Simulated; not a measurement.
# Cu2O6Co2Br2, PBE +U: a self-consistent calculation at fixed positions

Program: an electronic-structure code (development build), plane waves with its own PAW datasets. The cell is a known structure type with other elements put in, at an estimated volume. It was generated, and needn't be a real material.

## Input

Lengths are in Å, energies in eV and positions fractional. Keys for the starting density, mixing and convergence are left out.

```yaml
crystal:
  lattice:
    - [3.90760054, 5.88840419, 0.0]
    - [-3.94343314, 5.88840419, 0.0]
    - [0.33940572, 0.44913688, 4.00838029]
  atoms:
    - { symbol: Cu, position: [0.6478, 0.8063, 0.2875] }
    - { symbol: Cu, position: [0.3522, 0.1937, 0.7125] }
    - { symbol: O, position: [0.3049, 0.4942, 0.7178] }
    - { symbol: O, position: [0.6951, 0.5058, 0.2822] }
    - { symbol: O, position: [0.396, 0.8862, 0.6806] }
    - { symbol: O, position: [0.604, 0.1138, 0.3194] }
    - { symbol: Co, position: [0.1629, 0.7815, 0.7345] }
    - { symbol: Co, position: [0.8371, 0.2185, 0.2655] }
    - { symbol: O, position: [0.079, 0.8547, 0.2483] }
    - { symbol: O, position: [0.921, 0.1453, 0.7517] }
    - { symbol: Br, position: [0.848, 0.7577, 0.8282] }
    - { symbol: Br, position: [0.152, 0.2423, 0.1718] }
kpoints:
  mp_grid: { grid: [3, 3, 5], shift: [0.0, 0.0, 0.0] }
magnetization:
  spin_polarized: true
scf:
  occupations: { method: fermi_dirac }
hamiltonian:
  pseudopotentials: { kind: paw }
  xc: pbe
  hubbard:
    projectors: all-electron-ortho-atomic
    sites: [{ species: Cu, l: d, u: 6.38, j: 0.63 }]
basis:
  ecutwfc: 420
```

## Result

- Free energy: -32456.5585 eV per cell, -2704.7132 eV per atom (its zero depends on the PAW datasets)
- Energy extrapolated to zero smearing: -32456.4158 eV per cell
- Valence electrons: 122
- k-points at the start of the run: 23
- Spin: collinear
- Total spin moment of the cell: about 7.1 μB

Electrons near each atom are the smooth valence density's integral over a sphere (radii in Å: Cu 1.40, O 0.95, Co 1.39, Br 1.40). The spheres may overlap, only waves up to 11 Å⁻¹ are summed, and the values aren't ionic charges. The spin moments are the program's own, from other spheres that don't overlap.

| Atom | Electrons | Spin moment, μB |
|---|---|---|
| Cu 1 | 18.77 | -0.18 |
| Cu 2 | 18.77 | -0.18 |
| O 3 | 5.40 | 0.68 |
| O 4 | 5.40 | 0.68 |
| O 5 | 5.45 | 0.15 |
| O 6 | 5.45 | 0.15 |
| Co 7 | 16.62 | 2.04 |
| Co 8 | 16.62 | 2.04 |
| O 9 | 5.39 | 0.44 |
| O 10 | 5.39 | 0.44 |
| Br 11 | 6.28 | 0.06 |
| Br 12 | 6.28 | 0.06 |

Long-wave Fourier components of the smooth valence density, as its integral over the cell times exp(-iG·r), in electrons:

| h k l | d, Å | Re | Im |
|---|---|---|---|
| 0 1 0 | 6.541 | 23.1 | 0.00 |
| 1 0 0 | 6.467 | -1.28 | 0.00 |
| 1 1 0 | 5.852 | -1.90 | 0.00 |
| 0 0 1 | 4.008 | -12.4 | 0.00 |
| 1 -1 0 | 3.911 | -0.78 | 0.00 |
| 1 0 1 | 3.627 | 60.3 | 0.00 |
| 1 2 0 | 3.509 | -6.35 | 0.00 |
| 1 1 1 | 3.493 | -15.7 | 0.00 |
| 2 1 0 | 3.474 | 51.1 | 0.00 |
| 0 1 -1 | 3.431 | -2.25 | 0.00 |
| 0 1 1 | 3.405 | -5.45 | 0.00 |
| 0 2 0 | 3.271 | -44.7 | 0.00 |
| 2 0 0 | 3.233 | -22.0 | 0.00 |
| 1 0 -1 | 3.222 | -41.1 | 0.00 |

This state isn't known to be the ground state.
